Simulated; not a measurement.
# As12Pt4, r2SCAN: a self-consistent calculation at fixed positions

Program: an electronic-structure code (development build), plane waves with its own PAW datasets. The cell is a known structure type with other elements put in, at an estimated volume. It was generated, and needn't be a real material.

## Input

Lengths are in Å, energies in eV and positions fractional. Keys for the starting density, mixing and convergence are left out.

```yaml
crystal:
  lattice:
    - [6.653937, 0.0, 0.0]
    - [0.0, 6.653937, 0.0]
    - [0.0, 0.0, 6.963961]
  atoms:
    - { symbol: As, position: [0.15558, 0.15558, 0.23796] }
    - { symbol: As, position: [0.34442, 0.65558, 0.73796] }
    - { symbol: As, position: [0.84442, 0.84442, 0.23796] }
    - { symbol: As, position: [0.65558, 0.34442, 0.73796] }
    - { symbol: As, position: [0.65558, 0.34442, 0.26204] }
    - { symbol: As, position: [0.84442, 0.84442, 0.76204] }
    - { symbol: As, position: [0.34442, 0.65558, 0.26204] }
    - { symbol: As, position: [0.15558, 0.15558, 0.76204] }
    - { symbol: As, position: [0.5, 0.0, 0.0] }
    - { symbol: As, position: [0.5, 0.0, 0.5] }
    - { symbol: As, position: [0.0, 0.5, 0.5] }
    - { symbol: As, position: [0.0, 0.5, 0.0] }
    - { symbol: Pt, position: [0.8437, 0.1563, 0.0] }
    - { symbol: Pt, position: [0.3437, 0.3437, 0.5] }
    - { symbol: Pt, position: [0.1563, 0.8437, 0.0] }
    - { symbol: Pt, position: [0.6563, 0.6563, 0.5] }
kpoints:
  mp_grid: { grid: [3, 3, 3], shift: [0.0, 0.0, 0.5] }
magnetization:
  spin_polarized: false
scf:
  occupations: { method: fermi_dirac }
  lower_state_search: "off"
hamiltonian:
  pseudopotentials: { kind: paw }
  xc: r2scan
basis:
  ecutwfc: 500
```

## Result

- Free energy: -108514.3156 eV per cell, -6782.1447 eV per atom (its zero depends on the PAW datasets)
- Energy extrapolated to zero smearing: -108514.1673 eV per cell
- Valence electrons: 252
- k-points at the start of the run: 6
- Spin: not polarised

Electrons near each atom are the smooth valence density's integral over a sphere (radii in Å: As 1.40, Pt 1.40). The spheres may overlap, only waves up to 11 Å⁻¹ are summed, and the values aren't ionic charges.

| Atom | Electrons |
|---|---|
| As 1 | 13.94 |
| As 2 | 13.94 |
| As 3 | 13.94 |
| As 4 | 13.94 |
| As 5 | 13.94 |
| As 6 | 13.94 |
| As 7 | 13.94 |
| As 8 | 13.94 |
| As 9 | 14.00 |
| As 10 | 14.00 |
| As 11 | 14.00 |
| As 12 | 14.00 |
| Pt 13 | 17.32 |
| Pt 14 | 17.32 |
| Pt 15 | 17.32 |
| Pt 16 | 17.32 |

Long-wave Fourier components of the smooth valence density, as its integral over the cell times exp(-iG·r), in electrons:

| h k l | d, Å | Re | Im |
|---|---|---|---|
| 0 1 1 | 4.811 | 36.5 | 0.00 |
| 0 1 -1 | 4.811 | 36.5 | 0.00 |
| 1 0 1 | 4.811 | 36.5 | 0.00 |
| 1 0 -1 | 4.811 | 36.5 | 0.00 |
| 1 1 0 | 4.705 | -0.79 | 0.00 |
| 1 -1 0 | 4.705 | -0.79 | 0.00 |
| 1 1 1 | 3.899 | 31.6 | 0.00 |
| 1 1 -1 | 3.899 | 31.6 | 0.00 |
| 1 -1 1 | 3.899 | -31.6 | 0.00 |
| 1 -1 -1 | 3.899 | -31.6 | 0.00 |
| 0 0 2 | 3.482 | 6.48 | 0.00 |
| 0 2 0 | 3.327 | -7.44 | 0.00 |
| 2 0 0 | 3.327 | -7.44 | 0.00 |
| 1 2 0 | 2.976 | -27.8 | 0.00 |

This state isn't known to be the ground state.
